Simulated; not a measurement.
# Te6Y2Ga2, r2SCAN: a self-consistent calculation at fixed positions

Program: an electronic-structure code (development build), plane waves with its own PAW datasets. The cell is a known structure type with other elements put in, at an estimated volume. It was generated, and needn't be a real material.

## Input

Lengths are in Å, energies in eV and positions fractional. Keys for the starting density, mixing and convergence are left out.

```yaml
crystal:
  lattice:
    - [7.029238, 0.0, 0.0]
    - [-3.514619, 6.087502, 0.0]
    - [-3.514619, 2.029167, 7.03505]
  atoms:
    - { symbol: Te, position: [0.9112, 0.7188, 0.7446] }
    - { symbol: Te, position: [0.2812, 0.4478, 0.7446] }
    - { symbol: Te, position: [0.5522, 0.0888, 0.7446] }
    - { symbol: Te, position: [0.0888, 0.2812, 0.2554] }
    - { symbol: Te, position: [0.7188, 0.5522, 0.2554] }
    - { symbol: Te, position: [0.4478, 0.9112, 0.2554] }
    - { symbol: "Y", position: [0.3302, 0.6698, 0.9906] }
    - { symbol: "Y", position: [0.6698, 0.3302, 0.0094] }
    - { symbol: Ga, position: [0.059, 0.941, 0.177] }
    - { symbol: Ga, position: [0.941, 0.059, 0.823] }
kpoints:
  mp_grid: { grid: [3, 3, 3], shift: [0.0, 0.0, 0.0] }
magnetization:
  spin_polarized: false
scf:
  occupations: { method: methfessel_paxton, width: 0.0323 }
  lower_state_search: "off"
hamiltonian:
  pseudopotentials: { kind: paw }
  xc: r2scan
basis:
  ecutwfc: 500
```

## Result

- Free energy: -57276.1889 eV per cell, -5727.6189 eV per atom (its zero depends on the PAW datasets)
- Energy extrapolated to zero smearing: -57276.1885 eV per cell
- Valence electrons: 144
- k-points at the start of the run: 6
- Spin: not polarised

Electrons near each atom are the smooth valence density's integral over a sphere (radii in Å: Te 1.40, Y 1.40, Ga 1.40). The spheres may overlap, only waves up to 11 Å⁻¹ are summed, and the values aren't ionic charges.

| Atom | Electrons |
|---|---|
| Te 1 | 14.24 |
| Te 2 | 14.24 |
| Te 3 | 14.24 |
| Te 4 | 14.24 |
| Te 5 | 14.24 |
| Te 6 | 14.24 |
| Y 7 | 9.08 |
| Y 8 | 9.08 |
| Ga 9 | 12.04 |
| Ga 10 | 12.04 |

Long-wave Fourier components of the smooth valence density, as its integral over the cell times exp(-iG·r), in electrons:

| h k l | d, Å | Re | Im |
|---|---|---|---|
| 0 0 1 | 7.035 | 26.1 | 0.00 |
| 0 1 0 | 5.849 | 5.09 | 0.00 |
| 1 -1 -1 | 5.849 | 5.09 | 0.00 |
| 1 0 0 | 5.849 | 5.09 | 0.00 |
| 0 1 1 | 5.273 | 4.65 | 0.00 |
| 1 0 -1 | 5.273 | 4.65 | 0.00 |
| 1 -1 0 | 5.273 | 4.65 | 0.00 |
| 0 1 -1 | 3.987 | -0.79 | 0.00 |
| 1 0 1 | 3.987 | -0.79 | 0.00 |
| 1 -1 -2 | 3.987 | -0.79 | 0.00 |
| 0 0 2 | 3.518 | -63.3 | 0.00 |
| 1 -2 -1 | 3.515 | 0.97 | 0.00 |
| 1 1 0 | 3.515 | 0.97 | 0.00 |
| 2 -1 -1 | 3.515 | 0.97 | 0.00 |

This state isn't known to be the ground state.
